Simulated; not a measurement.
# La4S8Cu4, PBE: a self-consistent calculation at fixed positions

Program: an electronic-structure code (development build), plane waves with its own PAW datasets. The cell is disordered. It was generated, and needn't be a real material.

## Input

Lengths are in Å, energies in eV and positions fractional. Keys for the starting density, mixing and convergence are left out.

```yaml
crystal:
  lattice:
    - [7.887691, -0.350259, 1.057375]
    - [0.286756, 7.706871, -1.703766]
    - [1.171508, 0.72688, 5.865715]
  atoms:
    - { symbol: La, position: [0.033294, 0.578971, 0.639421] }
    - { symbol: La, position: [0.355189, 0.417519, 0.856224] }
    - { symbol: La, position: [0.756759, 0.259295, 0.961579] }
    - { symbol: La, position: [0.434209, 0.7581, 0.238512] }
    - { symbol: S, position: [0.523084, 0.092372, 0.717501] }
    - { symbol: S, position: [0.962721, 0.965811, 0.076886] }
    - { symbol: S, position: [0.075737, 0.913996, 0.408057] }
    - { symbol: S, position: [0.190459, 0.912772, 0.720893] }
    - { symbol: Cu, position: [0.76717, 0.872667, 0.828338] }
    - { symbol: Cu, position: [0.933584, 0.19423, 0.411351] }
    - { symbol: Cu, position: [0.477109, 0.784808, 0.719753] }
    - { symbol: Cu, position: [0.970018, 0.522841, 0.167313] }
    - { symbol: S, position: [0.681181, 0.022495, 0.335347] }
    - { symbol: S, position: [0.380876, 0.23292, 0.256507] }
    - { symbol: S, position: [0.280108, 0.020411, 0.035179] }
    - { symbol: S, position: [0.794197, 0.770442, 0.407362] }
kpoints:
  mp_grid: { grid: [3, 3, 3], shift: [0.0, 0.0, 0.0] }
magnetization:
  spin_polarized: false
scf:
  occupations: { method: fermi_dirac }
  lower_state_search: "off"
hamiltonian:
  pseudopotentials: { kind: paw }
  xc: pbe
basis:
  ecutwfc: 420
```

## Result

- Free energy: -58716.7852 eV per cell, -3669.7991 eV per atom (its zero depends on the PAW datasets)
- Energy extrapolated to zero smearing: -58716.5905 eV per cell
- Valence electrons: 168
- k-points at the start of the run: 14
- Spin: not polarised

Electrons near each atom are the smooth valence density's integral over a sphere (radii in Å: La 1.40, S 1.32, Cu 1.40). The spheres may overlap, only waves up to 11 Å⁻¹ are summed, and the values aren't ionic charges.

| Atom | Electrons |
|---|---|
| La 1 | 8.23 |
| La 2 | 8.20 |
| La 3 | 8.21 |
| La 4 | 8.22 |
| S 5 | 5.46 |
| S 6 | 5.46 |
| S 7 | 5.40 |
| S 8 | 5.46 |
| Cu 9 | 18.35 |
| Cu 10 | 18.31 |
| Cu 11 | 18.51 |
| Cu 12 | 18.33 |
| S 13 | 5.51 |
| S 14 | 5.23 |
| S 15 | 5.49 |
| S 16 | 5.34 |

Long-wave Fourier components of the smooth valence density, as its integral over the cell times exp(-iG·r), in electrons:

| h k l | d, Å | Re | Im |
|---|---|---|---|
| 0 1 0 | 7.869 | 19.1 | 18.4 |
| 1 0 0 | 7.556 | 14.7 | 18.3 |
| 0 0 1 | 5.699 | 3.31 | 6.40 |
| 1 -1 0 | 5.475 | -15.0 | 30.5 |
| 1 0 1 | 5.448 | -8.80 | -29.9 |
| 1 1 0 | 5.426 | -13.7 | -5.10 |
| 0 1 -1 | 4.797 | 17.6 | -11.2 |
| 1 -1 1 | 4.660 | -10.8 | -1.64 |
| 0 1 1 | 4.453 | -33.2 | 16.5 |
| 1 1 1 | 4.318 | -19.4 | 10.2 |
| 1 0 -1 | 3.986 | -5.47 | 32.8 |
| 0 2 0 | 3.934 | -9.64 | 12.1 |
| 2 0 0 | 3.778 | 24.9 | 32.4 |
| 2 0 1 | 3.737 | -9.15 | -12.7 |

This state isn't known to be the ground state.
